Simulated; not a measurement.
# PrS, PBE: a self-consistent calculation at fixed positions

Program: an electronic-structure code (development build), plane waves with its own PAW datasets. The cell matches entry 1538167 of the Crystallography Open Database, at 1.011 times its volume per atom.

## Input

Lengths are in Å, energies in eV and positions fractional. Keys for the starting density, mixing and convergence are left out.

```yaml
crystal:
  lattice:
    - [0.0, 2.877182, 2.877182]
    - [2.877182, 0.0, 2.877182]
    - [2.877182, 2.877182, 0.0]
  atoms:
    - { symbol: Pr, position: [0.0, 0.0, 0.0] }
    - { symbol: S, position: [0.5, 0.5, 0.5] }
kpoints:
  mp_grid: { grid: [5, 5, 5], shift: [0.0, 0.0, 0.0] }
magnetization:
  spin_polarized: false
scf:
  occupations: { method: cold, width: 0.0129 }
  lower_state_search: "off"
hamiltonian:
  pseudopotentials: { kind: paw }
  xc: pbe
basis:
  ecutwfc: 420
```

## Result

- Free energy: -7840.1612 eV per cell, -3920.0806 eV per atom (its zero depends on the PAW datasets)
- Energy extrapolated to zero smearing: -7840.1611 eV per cell
- Valence electrons: 19
- k-points at the start of the run: 10
- Spin: not polarised

Electrons near each atom are the smooth valence density's integral over a sphere (radii in Å: Pr 1.40, S 1.32). The spheres may overlap, only waves up to 11 Å⁻¹ are summed, and the values aren't ionic charges.

| Atom | Electrons |
|---|---|
| Pr 1 | 10.44 |
| S 2 | 5.44 |

Long-wave Fourier components of the smooth valence density, as its integral over the cell times exp(-iG·r), in electrons:

| h k l | d, Å | Re | Im |
|---|---|---|---|
| 0 0 1 | 3.322 | 3.29 | 0.00 |
| 0 1 0 | 3.322 | 3.29 | 0.00 |
| 1 0 0 | 3.322 | 3.29 | 0.00 |
| 1 1 1 | 3.322 | 3.29 | 0.00 |
| 0 1 1 | 2.877 | 7.70 | 0.00 |
| 1 0 1 | 2.877 | 7.70 | 0.00 |
| 1 1 0 | 2.877 | 7.70 | 0.00 |
| 0 1 -1 | 2.034 | 3.43 | 0.00 |
| 1 0 -1 | 2.034 | 3.43 | 0.00 |
| 1 1 2 | 2.034 | 3.43 | 0.00 |
| 1 2 1 | 2.034 | 3.43 | 0.00 |
| 1 -1 0 | 2.034 | 3.43 | 0.00 |
| 2 1 1 | 2.034 | 3.43 | 0.00 |
| 0 1 2 | 1.735 | 1.17 | 0.00 |

This state isn't known to be the ground state.
